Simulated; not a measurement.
# EuF2, PBE: a self-consistent calculation at fixed positions

Program: an electronic-structure code (development build), plane waves with its own PAW datasets. The cell is strained, with displaced atoms. It was generated, and needn't be a real material.

## Input

Lengths are in Å, energies in eV and positions fractional. Keys for the starting density, mixing and convergence are left out.

```yaml
crystal:
  lattice:
    - [0.008491, 2.836577, 2.826491]
    - [2.84925, -0.014275, 2.849257]
    - [2.888231, 2.898323, -0.053255]
  atoms:
    - { symbol: Eu, position: [0.972284, 0.02939, 0.997357] }
    - { symbol: F, position: [0.248782, 0.2334, 0.279115] }
    - { symbol: F, position: [0.749255, 0.769867, 0.743676] }
kpoints:
  mp_grid: { grid: [6, 5, 5], shift: [0.5, 0.0, 0.5] }
magnetization:
  spin_polarized: false
scf:
  occupations: { method: fermi_dirac }
  lower_state_search: "off"
hamiltonian:
  pseudopotentials: { kind: paw }
  xc: pbe
basis:
  ecutwfc: 420
```

## Result

- Free energy: -10381.8278 eV per cell, -3460.6093 eV per atom (its zero depends on the PAW datasets)
- Energy extrapolated to zero smearing: -10381.4363 eV per cell
- Valence electrons: 31
- k-points at the start of the run: 75
- Spin: not polarised

Electrons near each atom are the smooth valence density's integral over a sphere (radii in Å: Eu 1.40, F 0.96). The spheres may overlap, only waves up to 11 Å⁻¹ are summed, and the values aren't ionic charges.

| Atom | Electrons |
|---|---|
| Eu 1 | 14.82 |
| F 2 | 6.73 |
| F 3 | 6.72 |

Long-wave Fourier components of the smooth valence density, as its integral over the cell times exp(-iG·r), in electrons:

| h k l | d, Å | Re | Im |
|---|---|---|---|
| 0 0 1 | 3.371 | 9.43 | 0.27 |
| 0 1 0 | 3.310 | 11.7 | -1.96 |
| 1 1 1 | 3.288 | 10.5 | 0.07 |
| 1 0 0 | 3.276 | 10.4 | 1.82 |
| 1 0 1 | 2.873 | -1.44 | 2.48 |
| 0 1 1 | 2.864 | -1.47 | -0.69 |
| 1 1 0 | 2.864 | -1.30 | -0.06 |
| 0 1 -1 | 2.056 | 14.2 | -0.76 |
| 1 1 2 | 2.045 | 14.3 | -1.06 |
| 1 0 -1 | 2.036 | 14.2 | 1.60 |
| 1 2 1 | 2.015 | 14.0 | -1.77 |
| 1 -1 0 | 2.012 | 13.7 | 2.26 |
| 2 1 1 | 2.002 | 13.9 | 0.52 |
| 1 0 2 | 1.754 | 6.11 | 0.76 |

This state isn't known to be the ground state.
